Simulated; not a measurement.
# Co4Se8, LDA with spin-orbit coupling: a self-consistent calculation at fixed positions

Program: an electronic-structure code (development build), plane waves with its own PAW datasets. The cell is a known structure type with other elements put in, at an estimated volume. It was generated, and needn't be a real material.

## Input

Lengths are in Å, energies in eV and positions fractional. Keys for the starting density, mixing and convergence are left out.

```yaml
crystal:
  lattice:
    - [6.893805, 0.0, 0.0]
    - [0.0, 6.893805, 0.0]
    - [0.0, 0.0, 6.893805]
  atoms:
    - { symbol: Co, position: [0.0, 0.0, 0.0] }
    - { symbol: Co, position: [0.5, 0.0, 0.5] }
    - { symbol: Co, position: [0.5, 0.5, 0.0] }
    - { symbol: Co, position: [0.0, 0.5, 0.5] }
    - { symbol: Se, position: [0.625, 0.625, 0.625] }
    - { symbol: Se, position: [0.875, 0.375, 0.125] }
    - { symbol: Se, position: [0.125, 0.875, 0.375] }
    - { symbol: Se, position: [0.375, 0.125, 0.875] }
    - { symbol: Se, position: [0.375, 0.375, 0.375] }
    - { symbol: Se, position: [0.125, 0.625, 0.875] }
    - { symbol: Se, position: [0.875, 0.125, 0.625] }
    - { symbol: Se, position: [0.625, 0.875, 0.125] }
kpoints:
  mp_grid: { grid: [3, 3, 3], shift: [0.0, 0.0, 0.0] }
magnetization:
  noncollinear: true
  spin_orbit: true
scf:
  occupations: { method: gaussian, width: 0.1346 }
hamiltonian:
  pseudopotentials: { kind: paw_fr }
  xc: lda
basis:
  ecutwfc: 420
```

## Result

- Free energy: -63308.1277 eV per cell, -5275.6773 eV per atom (its zero depends on the PAW datasets)
- Energy extrapolated to zero smearing: -63308.0436 eV per cell
- Valence electrons: 196
- k-points at the start of the run: 4
- Spin: spinor wavefunctions, with every site's spin moment under 0.01 μB

Electrons near each atom are the smooth valence density's integral over a sphere (radii in Å: Co 1.39, Se 1.40). The spheres may overlap, only waves up to 11 Å⁻¹ are summed, and the values aren't ionic charges.

| Atom | Electrons |
|---|---|
| Co 1 | 15.89 |
| Co 2 | 15.89 |
| Co 3 | 15.89 |
| Co 4 | 15.89 |
| Se 5 | 14.57 |
| Se 6 | 14.57 |
| Se 7 | 14.57 |
| Se 8 | 14.57 |
| Se 9 | 14.57 |
| Se 10 | 14.57 |
| Se 11 | 14.57 |
| Se 12 | 14.57 |

Long-wave Fourier components of the smooth valence density, as its integral over the cell times exp(-iG·r), in electrons:

| h k l | d, Å | Re | Im |
|---|---|---|---|
| 1 1 1 | 3.980 | 20.8 | 0.00 |
| 1 1 -1 | 3.980 | 20.8 | 0.00 |
| 1 -1 1 | 3.980 | 20.8 | 0.00 |
| 1 -1 -1 | 3.980 | 20.8 | 0.00 |
| 0 0 2 | 3.447 | 53.3 | 0.00 |
| 0 2 0 | 3.447 | 53.3 | 0.00 |
| 2 0 0 | 3.447 | 53.3 | 0.00 |
| 0 2 1 | 3.083 | 62.0 | 0.00 |
| 0 2 -1 | 3.083 | -62.0 | 0.00 |
| 1 0 2 | 3.083 | 62.0 | 0.00 |
| 1 0 -2 | 3.083 | -62.0 | 0.00 |
| 2 1 0 | 3.083 | 62.0 | 0.00 |
| 2 -1 0 | 3.083 | -62.0 | 0.00 |
| 1 1 2 | 2.814 | -41.3 | 0.00 |

A later search on this cell and these settings reached a lower state, so the state above isn't the ground state.
